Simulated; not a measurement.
# I2Na2O4H8, r2SCAN: a self-consistent calculation at fixed positions

Program: an electronic-structure code (development build), plane waves with its own PAW datasets. The cell is a known structure type with other elements put in, at an estimated volume, with no exact symmetry. It was generated, and needn't be a real material.

## Input

Lengths are in Å, energies in eV and positions fractional. Keys for the starting density, mixing and convergence are left out.

```yaml
crystal:
  lattice:
    - [5.88805971, 0.0036906, -0.00932467]
    - [-2.92715318, 6.34181294, 0.00446899]
    - [-1.03822915, -3.04175607, 6.23132941]
  atoms:
    - { symbol: I, position: [0.137772, 0.877636, 0.22266] }
    - { symbol: I, position: [0.859879, 0.121059, 0.774036] }
    - { symbol: Na, position: [0.823328, 0.635465, 0.478785] }
    - { symbol: Na, position: [0.17485, 0.356068, 0.516426] }
    - { symbol: O, position: [0.380281, 0.514141, 0.281401] }
    - { symbol: O, position: [0.616888, 0.484596, 0.71021] }
    - { symbol: O, position: [0.225049, 0.721636, 0.715042] }
    - { symbol: O, position: [0.791026, 0.285573, 0.296912] }
    - { symbol: H, position: [0.38748, 0.843509, 0.735466] }
    - { symbol: H, position: [0.618199, 0.15735, 0.272045] }
    - { symbol: H, position: [0.226108, 0.753964, 0.857975] }
    - { symbol: H, position: [0.791509, 0.259322, 0.146378] }
    - { symbol: H, position: [0.27093, 0.376095, 0.150082] }
    - { symbol: H, position: [0.721274, 0.619355, 0.84971] }
    - { symbol: H, position: [0.346379, 0.628092, 0.275962] }
    - { symbol: H, position: [0.65968, 0.366245, 0.716549] }
kpoints:
  mp_grid: { grid: [4, 3, 3], shift: [0.5, 0.0, 0.0] }
magnetization:
  spin_polarized: false
scf:
  occupations: { method: gaussian, width: 0.0274 }
  lower_state_search: "off"
hamiltonian:
  pseudopotentials: { kind: paw }
  xc: r2scan
basis:
  ecutwfc: 500
```

## Result

- Free energy: -20443.0165 eV per cell, -1277.6885 eV per atom (its zero depends on the PAW datasets)
- Energy extrapolated to zero smearing: -20443.0165 eV per cell
- Valence electrons: 84
- k-points at the start of the run: 18
- Spin: not polarised

Electrons near each atom are the smooth valence density's integral over a sphere (radii in Å: I 1.40, Na 1.40, O 0.95, H 0.66). The spheres may overlap, only waves up to 11 Å⁻¹ are summed, and the values aren't ionic charges.

| Atom | Electrons |
|---|---|
| I 1 | 15.16 |
| I 2 | 15.16 |
| Na 3 | 8.36 |
| Na 4 | 8.36 |
| O 5 | 6.10 |
| O 6 | 6.02 |
| O 7 | 6.09 |
| O 8 | 6.00 |
| H 9 | 1.17 |
| H 10 | 1.03 |
| H 11 | 1.10 |
| H 12 | 0.94 |
| H 13 | 1.09 |
| H 14 | 1.03 |
| H 15 | 1.22 |
| H 16 | 1.04 |

Long-wave Fourier components of the smooth valence density, as its integral over the cell times exp(-iG·r), in electrons:

| h k l | d, Å | Re | Im |
|---|---|---|---|
| 0 0 1 | 6.230 | -15.4 | -0.15 |
| 0 1 0 | 5.701 | -4.09 | -0.21 |
| 0 1 -1 | 5.605 | 6.61 | 0.34 |
| 1 -1 0 | 5.326 | -1.27 | 0.28 |
| 1 0 0 | 5.036 | 17.3 | -0.02 |
| 1 0 -1 | 4.781 | 13.6 | 0.00 |
| 1 -1 1 | 4.161 | -22.4 | -0.29 |
| 1 -1 -1 | 3.945 | 11.8 | 0.29 |
| 0 1 1 | 3.508 | 20.8 | 1.42 |
| 0 1 -2 | 3.442 | -18.3 | -0.32 |
| 1 1 -1 | 3.435 | 12.3 | 0.20 |
| 1 0 1 | 3.397 | -15.5 | -1.42 |
| 1 -2 1 | 3.326 | -22.6 | -0.32 |
| 1 -2 0 | 3.286 | -34.1 | 0.59 |

This state isn't known to be the ground state.
